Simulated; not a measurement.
# ScO6Sr2Re, LDA: a self-consistent calculation at fixed positions

Program: an electronic-structure code (development build), plane waves with its own PAW datasets. The cell is a known structure type with other elements put in, at an estimated volume. It was generated, and needn't be a real material. It carries a charge of -2 e.

## Input

Lengths are in Å, energies in eV and positions fractional. Keys for the starting density, mixing and convergence are left out.

```yaml
crystal:
  lattice:
    - [0.0, 4.098799, 4.098799]
    - [4.098799, 0.0, 4.098799]
    - [4.098799, 4.098799, 0.0]
  atoms:
    - { symbol: Sc, position: [0.5, 0.5, 0.5] }
    - { symbol: O, position: [0.75, 0.25, 0.25] }
    - { symbol: O, position: [0.25, 0.75, 0.25] }
    - { symbol: O, position: [0.25, 0.75, 0.75] }
    - { symbol: O, position: [0.75, 0.25, 0.75] }
    - { symbol: O, position: [0.25, 0.25, 0.75] }
    - { symbol: O, position: [0.75, 0.75, 0.25] }
    - { symbol: Sr, position: [0.25, 0.25, 0.25] }
    - { symbol: Sr, position: [0.75, 0.75, 0.75] }
    - { symbol: Re, position: [0.0, 0.0, 0.0] }
kpoints:
  mp_grid: { grid: [4, 4, 4], shift: [0.0, 0.0, 0.0] }
magnetization:
  spin_polarized: false
scf:
  occupations: { method: methfessel_paxton, width: 0.1597 }
  lower_state_search: "off"
hamiltonian:
  pseudopotentials: { kind: paw }
  xc: lda
total_charge: -2
basis:
  ecutwfc: 420
```

## Result

- Free energy: -22905.8212 eV per cell, -2290.5821 eV per atom (its zero depends on the PAW datasets)
- Energy extrapolated to zero smearing: -22905.8258 eV per cell
- Valence electrons: 84
- k-points at the start of the run: 8
- Spin: not polarised

Electrons near each atom are the smooth valence density's integral over a sphere (radii in Å: Sc 1.40, O 0.95, Sr 1.40, Re 1.40). The spheres may overlap, only waves up to 11 Å⁻¹ are summed, and the values aren't ionic charges.

| Atom | Electrons |
|---|---|
| Sc 1 | 10.62 |
| O 2 | 5.71 |
| O 3 | 5.71 |
| O 4 | 5.71 |
| O 5 | 5.71 |
| O 6 | 5.71 |
| O 7 | 5.71 |
| Sr 8 | 8.07 |
| Sr 9 | 8.07 |
| Re 10 | 14.27 |

Long-wave Fourier components of the smooth valence density, as the integral over the cell of the density times exp(-iG·r), in electrons:

| h k l | d, Å | Re | Im |
|---|---|---|---|
| 0 1 0 | 4.733 | 2.96 | 0.00 |
| 1 0 0 | 4.733 | 2.96 | 0.00 |
| 1 1 1 | 4.733 | 2.96 | 0.00 |
| 0 0 1 | 4.733 | 2.96 | 0.00 |
| 0 1 1 | 4.099 | 16.5 | 0.00 |
| 1 0 1 | 4.099 | 16.5 | 0.00 |
| 1 1 0 | 4.099 | 16.5 | 0.00 |
| 1 2 1 | 2.898 | 14.1 | 0.00 |
| 1 -1 0 | 2.898 | 14.1 | 0.00 |
| 2 1 1 | 2.898 | 14.1 | 0.00 |
| 0 1 -1 | 2.898 | 14.1 | 0.00 |
| 1 0 -1 | 2.898 | 14.1 | 0.00 |
| 1 1 2 | 2.898 | 14.1 | 0.00 |
| 1 -1 1 | 2.472 | 1.23 | 0.00 |

This state isn't known to be the ground state.
